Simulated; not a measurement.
# O2C5H10, PBE: a self-consistent calculation at fixed positions

Program: an electronic-structure code (development build), plane waves with its own PAW datasets. The system is an isolated atom, molecule or cluster in a periodic box.

## Input

Lengths are in Å, energies in eV and positions fractional. Keys for the starting density, mixing and convergence are left out.

```yaml
crystal:
  lattice:
    - [13.592068, 0.0, 0.0]
    - [0.0, 13.297885, 0.0]
    - [0.0, 0.0, 13.451673]
  atoms:
    - { symbol: O, position: [0.624696324, 0.404173737, 0.318715842] }
    - { symbol: C, position: [0.587038625, 0.385603116, 0.415817598] }
    - { symbol: O, position: [0.542947506, 0.47433112, 0.452399738] }
    - { symbol: C, position: [0.506707575, 0.454757773, 0.548173889] }
    - { symbol: C, position: [0.457068477, 0.548384786, 0.589605002] }
    - { symbol: C, position: [0.517053916, 0.62881551, 0.633901779] }
    - { symbol: C, position: [0.360878422, 0.555066204, 0.585110811] }
    - { symbol: H, position: [0.684576234, 0.443691025, 0.326078783] }
    - { symbol: H, position: [0.649585424, 0.366992308, 0.464552901] }
    - { symbol: H, position: [0.537059095, 0.322401733, 0.414669304] }
    - { symbol: H, position: [0.568537377, 0.433300634, 0.596107697] }
    - { symbol: H, position: [0.453734689, 0.392148888, 0.545290097] }
    - { symbol: H, position: [0.546171622, 0.677598267, 0.578198237] }
    - { symbol: H, position: [0.471799258, 0.675037379, 0.681284158] }
    - { symbol: H, position: [0.575393635, 0.598631807, 0.677622454] }
    - { symbol: H, position: [0.32491165, 0.619478653, 0.613325663] }
    - { symbol: H, position: [0.315423766, 0.494436548, 0.551968825] }
kpoints:
  mp_grid: { grid: [1, 1, 1], shift: [0.0, 0.0, 0.0] }
magnetization:
  spin_polarized: false
scf:
  occupations: { method: fermi_dirac, width: 0.0673 }
  lower_state_search: "off"
hamiltonian:
  pseudopotentials: { kind: paw }
  xc: pbe
basis:
  ecutwfc: 420
```

## Result

- Free energy: -2547.6369 eV per cell, -149.8610 eV per atom (its zero depends on the PAW datasets)
- Energy extrapolated to zero smearing: -2547.6369 eV per cell
- Valence electrons: 42
- k-points at the start of the run: 1
- Spin: not polarised

Electrons near each atom are the smooth valence density's integral over a sphere (radii in Å: O 0.95, C 1.06, H 0.66). The spheres may overlap, only waves up to 11 Å⁻¹ are summed, and the values aren't ionic charges.

| Atom | Electrons |
|---|---|
| O 1 | 5.95 |
| C 2 | 4.94 |
| O 3 | 5.99 |
| C 4 | 4.84 |
| C 5 | 4.76 |
| C 6 | 4.78 |
| C 7 | 4.65 |
| H 8 | 1.04 |
| H 9 | 0.89 |
| H 10 | 0.90 |
| H 11 | 0.89 |
| H 12 | 0.88 |
| H 13 | 0.90 |
| H 14 | 0.89 |
| H 15 | 0.91 |
| H 16 | 0.91 |
| H 17 | 0.85 |

Long-wave Fourier components of the smooth valence density, as its integral over the cell times exp(-iG·r), in electrons:

| h k l | d, Å | Re | Im |
|---|---|---|---|
| 1 0 0 | 13.592 | -34.6 | 5.08 |
| 0 0 1 | 13.452 | -31.7 | 1.37 |
| 0 1 0 | 13.298 | -34.4 | -2.61 |
| 1 0 1 | 9.561 | 34.7 | -4.41 |
| 1 0 -1 | 9.561 | 18.3 | 0.03 |
| 1 1 0 | 9.505 | 34.5 | -1.89 |
| 1 -1 0 | 9.505 | 22.1 | -5.12 |
| 0 1 1 | 9.457 | 16.3 | 1.22 |
| 0 1 -1 | 9.457 | 36.4 | 2.92 |
| 1 1 1 | 7.763 | -25.0 | -1.60 |
| 1 1 -1 | 7.763 | -27.4 | 0.81 |
| 1 -1 1 | 7.763 | -32.8 | 7.01 |
| 1 -1 -1 | 7.763 | -2.99 | -1.28 |
| 2 0 0 | 6.796 | 18.5 | -9.05 |

This state isn't known to be the ground state.
